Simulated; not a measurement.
# Cu4O12Li4, PBE +U: a self-consistent calculation at fixed positions

Program: an electronic-structure code (development build), plane waves with its own PAW datasets. The cell is a known structure type with other elements put in, at an estimated volume. It was generated, and needn't be a real material.

## Input

Lengths are in Å, energies in eV and positions fractional. Keys for the starting density, mixing and convergence are left out.

```yaml
crystal:
  lattice:
    - [2.55177845, 1.47326747, 4.58156873]
    - [-2.55177845, 4.41980343, 0.0]
    - [2.55177845, 7.36633939, -4.58156873]
  atoms:
    - { symbol: Cu, position: [0.4354, 0.9677, 0.5323] }
    - { symbol: Cu, position: [0.9354, 0.9677, 0.0323] }
    - { symbol: Cu, position: [0.4354, 0.4677, 0.0323] }
    - { symbol: Cu, position: [0.9354, 0.4677, 0.5323] }
    - { symbol: O, position: [0.28475, 0.6087, 0.57185] }
    - { symbol: O, position: [0.78475, 0.6087, 0.07185] }
    - { symbol: O, position: [0.48025, 0.8566, 0.76735] }
    - { symbol: O, position: [0.98025, 0.8566, 0.26735] }
    - { symbol: O, position: [0.1608, 0.2476, 0.4479] }
    - { symbol: O, position: [0.6608, 0.2476, 0.9479] }
    - { symbol: O, position: [0.48025, 0.1087, 0.26735] }
    - { symbol: O, position: [0.98025, 0.1087, 0.76735] }
    - { symbol: O, position: [0.1608, 0.3566, 0.9479] }
    - { symbol: O, position: [0.6608, 0.3566, 0.4479] }
    - { symbol: O, position: [0.28475, 0.7476, 0.07185] }
    - { symbol: O, position: [0.78475, 0.7476, 0.57185] }
    - { symbol: Li, position: [0.376, 0.688, 0.312] }
    - { symbol: Li, position: [0.876, 0.688, 0.812] }
    - { symbol: Li, position: [0.376, 0.188, 0.812] }
    - { symbol: Li, position: [0.876, 0.188, 0.312] }
kpoints:
  mp_grid: { grid: [4, 4, 3], shift: [0.0, 0.0, 0.5] }
magnetization:
  spin_polarized: true
scf:
  occupations: { method: cold, width: 0.1154 }
hamiltonian:
  pseudopotentials: { kind: paw }
  xc: pbe
  hubbard:
    projectors: all-electron-ortho-atomic
    sites:
      - { species: Cu, l: d, u_eff: 5.3 }
      - { species: O, l: p, u_eff: 6.65 }
basis:
  ecutwfc: 420
```

## Result

- Free energy: -34078.9372 eV per cell, -1703.9469 eV per atom (its zero depends on the PAW datasets)
- Energy extrapolated to zero smearing: -34078.9372 eV per cell
- Valence electrons: 160
- k-points at the start of the run: 26
- Spin: collinear
- Total spin moment of the cell: about 15.9 μB

Electrons near each atom are the smooth valence density's integral over a sphere (radii in Å: Cu 1.40, O 0.95, Li 1.40). The spheres may overlap, only waves up to 11 Å⁻¹ are summed, and the values aren't ionic charges. The spin moments are the program's own, from other spheres that don't overlap.

| Atom | Electrons | Spin moment, μB |
|---|---|---|
| Cu 1 | 19.45 | 0.87 |
| Cu 2 | 19.45 | 0.87 |
| Cu 3 | 19.45 | 0.87 |
| Cu 4 | 19.45 | 0.87 |
| O 5 | 5.52 | 0.83 |
| O 6 | 5.52 | 0.83 |
| O 7 | 5.52 | 0.83 |
| O 8 | 5.52 | 0.83 |
| O 9 | 5.52 | 0.83 |
| O 10 | 5.52 | 0.83 |
| O 11 | 5.52 | 0.84 |
| O 12 | 5.52 | 0.84 |
| O 13 | 5.52 | 0.82 |
| O 14 | 5.52 | 0.82 |
| O 15 | 5.52 | 0.84 |
| O 16 | 5.52 | 0.84 |
| Li 17 | 3.23 | 0.00 |
| Li 18 | 3.23 | 0.00 |
| Li 19 | 3.23 | 0.00 |
| Li 20 | 3.23 | 0.00 |

Long-wave Fourier components of the smooth valence density, as its integral over the cell times exp(-iG·r), in electrons:

| h k l | d, Å | Re | Im |
|---|---|---|---|
| 1 0 1 | 4.208 | 0.08 | -0.04 |
| 0 1 0 | 4.208 | -0.03 | -0.04 |
| 0 1 2 | 4.208 | -0.03 | -0.07 |
| 0 0 2 | 3.717 | 60.2 | -17.7 |
| 1 1 1 | 3.717 | 60.2 | 17.8 |
| 1 -1 -1 | 3.717 | 60.3 | 17.8 |
| 2 0 0 | 2.713 | 31.9 | 43.6 |
| 1 1 -1 | 2.713 | 32.4 | 43.5 |
| 1 -1 -3 | 2.713 | 32.0 | 43.5 |
| 1 1 3 | 2.552 | 37.9 | -0.11 |
| 1 -1 1 | 2.552 | 38.1 | -0.25 |
| 0 2 2 | 2.552 | 38.1 | 0.13 |
| 1 0 -3 | 2.334 | -0.01 | 0.05 |
| 2 1 0 | 2.334 | 0.06 | -0.07 |

This state isn't known to be the ground state.
